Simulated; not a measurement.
# Sn2C2Mg, PBE: a self-consistent calculation at fixed positions

Program: an electronic-structure code (development build), plane waves with its own PAW datasets. The cell is a known structure type with other elements put in, then strained and with its atoms displaced. It was generated, and needn't be a real material.

## Input

Lengths are in Å, energies in eV and positions fractional. Keys for the starting density, mixing and convergence are left out.

```yaml
crystal:
  lattice:
    - [3.820532, -0.002458, -0.09703]
    - [-1.912395, 3.362661, 0.046217]
    - [-0.167138, -0.00457, 6.677545]
  atoms:
    - { symbol: Sn, position: [0.322882, 0.658869, 0.373937] }
    - { symbol: Sn, position: [0.681436, 0.293169, 0.620278] }
    - { symbol: C, position: [0.342303, 0.681142, 0.72272] }
    - { symbol: C, position: [0.720823, 0.353669, 0.253] }
    - { symbol: Mg, position: [0.013385, 0.064582, 0.009653] }
kpoints:
  mp_grid: { grid: [5, 5, 3], shift: [0.0, 0.0, 0.0] }
magnetization:
  spin_polarized: false
scf:
  occupations: { method: fermi_dirac }
  lower_state_search: "off"
hamiltonian:
  pseudopotentials: { kind: paw }
  xc: pbe
basis:
  ecutwfc: 420
```

## Result

- Free energy: -14466.6524 eV per cell, -2893.3305 eV per atom (its zero depends on the PAW datasets)
- Energy extrapolated to zero smearing: -14466.6067 eV per cell
- Valence electrons: 46
- k-points at the start of the run: 38
- Spin: not polarised

Electrons near each atom are the smooth valence density's integral over a sphere (radii in Å: Sn 1.40, C 1.06, Mg 1.40). The spheres may overlap, only waves up to 11 Å⁻¹ are summed, and the values aren't ionic charges.

| Atom | Electrons |
|---|---|
| Sn 1 | 12.57 |
| Sn 2 | 12.54 |
| C 3 | 3.58 |
| C 4 | 3.56 |
| Mg 5 | 8.69 |

Long-wave Fourier components of the smooth valence density, as its integral over the cell times exp(-iG·r), in electrons:

| h k l | d, Å | Re | Im |
|---|---|---|---|
| 0 0 1 | 6.671 | -9.15 | -0.93 |
| 0 1 0 | 3.361 | -3.18 | -3.71 |
| 0 0 2 | 3.336 | 2.55 | -1.68 |
| 1 -1 0 | 3.321 | -7.47 | 4.48 |
| 1 0 0 | 3.317 | -2.23 | -0.11 |
| 1 -1 -1 | 3.026 | 9.43 | 2.17 |
| 1 0 -1 | 3.025 | 18.3 | 0.52 |
| 0 1 -1 | 3.004 | 5.27 | -3.90 |
| 0 1 1 | 3.000 | 17.3 | -0.53 |
| 1 -1 1 | 2.923 | 19.0 | -0.44 |
| 1 0 1 | 2.919 | 6.16 | -1.56 |
| 1 0 -2 | 2.406 | -3.89 | 0.21 |
| 1 -1 -2 | 2.406 | 16.8 | 0.40 |
| 0 1 -2 | 2.369 | 18.7 | -0.74 |

This state isn't known to be the ground state.
